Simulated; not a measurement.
# CdIn2Te4, PBE: a self-consistent calculation at fixed positions

Program: an electronic-structure code (development build), plane waves with its own PAW datasets. The cell is strained, with displaced atoms. It was generated, and needn't be a real material.

## Input

Lengths are in Å, energies in eV and positions fractional. Keys for the starting density, mixing and convergence are left out.

```yaml
crystal:
  lattice:
    - [0.010168, 6.286717, 0.009202]
    - [6.074244, 0.010168, 0.092194]
    - [2.950079, 3.139247, -6.164243]
  atoms:
    - { symbol: Cd, position: [0.009512, 0.003383, 0.993766] }
    - { symbol: In, position: [0.49449, 0.498823, 0.012407] }
    - { symbol: In, position: [0.750178, 0.261552, 0.487843] }
    - { symbol: Te, position: [0.389548, 0.414323, 0.721188] }
    - { symbol: Te, position: [0.606253, 0.104099, 0.288692] }
    - { symbol: Te, position: [0.892706, 0.867836, 0.738073] }
    - { symbol: Te, position: [0.143212, 0.628695, 0.23844] }
kpoints:
  mp_grid: { grid: [3, 3, 3], shift: [0.0, 0.0, 0.5] }
magnetization:
  spin_polarized: false
scf:
  occupations: { method: fermi_dirac, width: 0.0322 }
  lower_state_search: "off"
hamiltonian:
  pseudopotentials: { kind: paw }
  xc: pbe
basis:
  ecutwfc: 420
```

## Result

- Free energy: -47371.2909 eV per cell, -6767.3273 eV per atom (its zero depends on the PAW datasets)
- Energy extrapolated to zero smearing: -47371.2909 eV per cell
- Valence electrons: 110
- k-points at the start of the run: 14
- Spin: not polarised

Electrons near each atom are the smooth valence density's integral over a sphere (radii in Å: Cd 1.40, In 1.40, Te 1.40). The spheres may overlap, only waves up to 11 Å⁻¹ are summed, and the values aren't ionic charges.

| Atom | Electrons |
|---|---|
| Cd 1 | 18.80 |
| In 2 | 11.61 |
| In 3 | 11.67 |
| Te 4 | 14.20 |
| Te 5 | 14.25 |
| Te 6 | 14.17 |
| Te 7 | 14.29 |

Long-wave Fourier components of the smooth valence density, as its integral over the cell times exp(-iG·r), in electrons:

| h k l | d, Å | Re | Im |
|---|---|---|---|
| 0 0 1 | 6.213 | 12.0 | -0.79 |
| 1 0 0 | 5.616 | 4.74 | 6.88 |
| 1 0 1 | 5.603 | 9.46 | -10.2 |
| 0 1 0 | 5.521 | 4.91 | -6.50 |
| 0 1 1 | 5.392 | 3.57 | 11.4 |
| 1 1 1 | 4.375 | 16.3 | 0.02 |
| 1 -1 0 | 4.361 | 15.9 | 0.21 |
| 1 1 0 | 3.617 | 35.5 | 41.0 |
| 1 -1 1 | 3.602 | 32.5 | 43.3 |
| 1 1 2 | 3.538 | 30.5 | -42.8 |
| 1 -1 -1 | 3.537 | 29.8 | -42.5 |
| 0 1 -1 | 3.470 | 7.12 | 11.8 |
| 1 0 -1 | 3.463 | 10.7 | -13.8 |
| 1 0 2 | 3.454 | -0.32 | 8.49 |

This state isn't known to be the ground state.
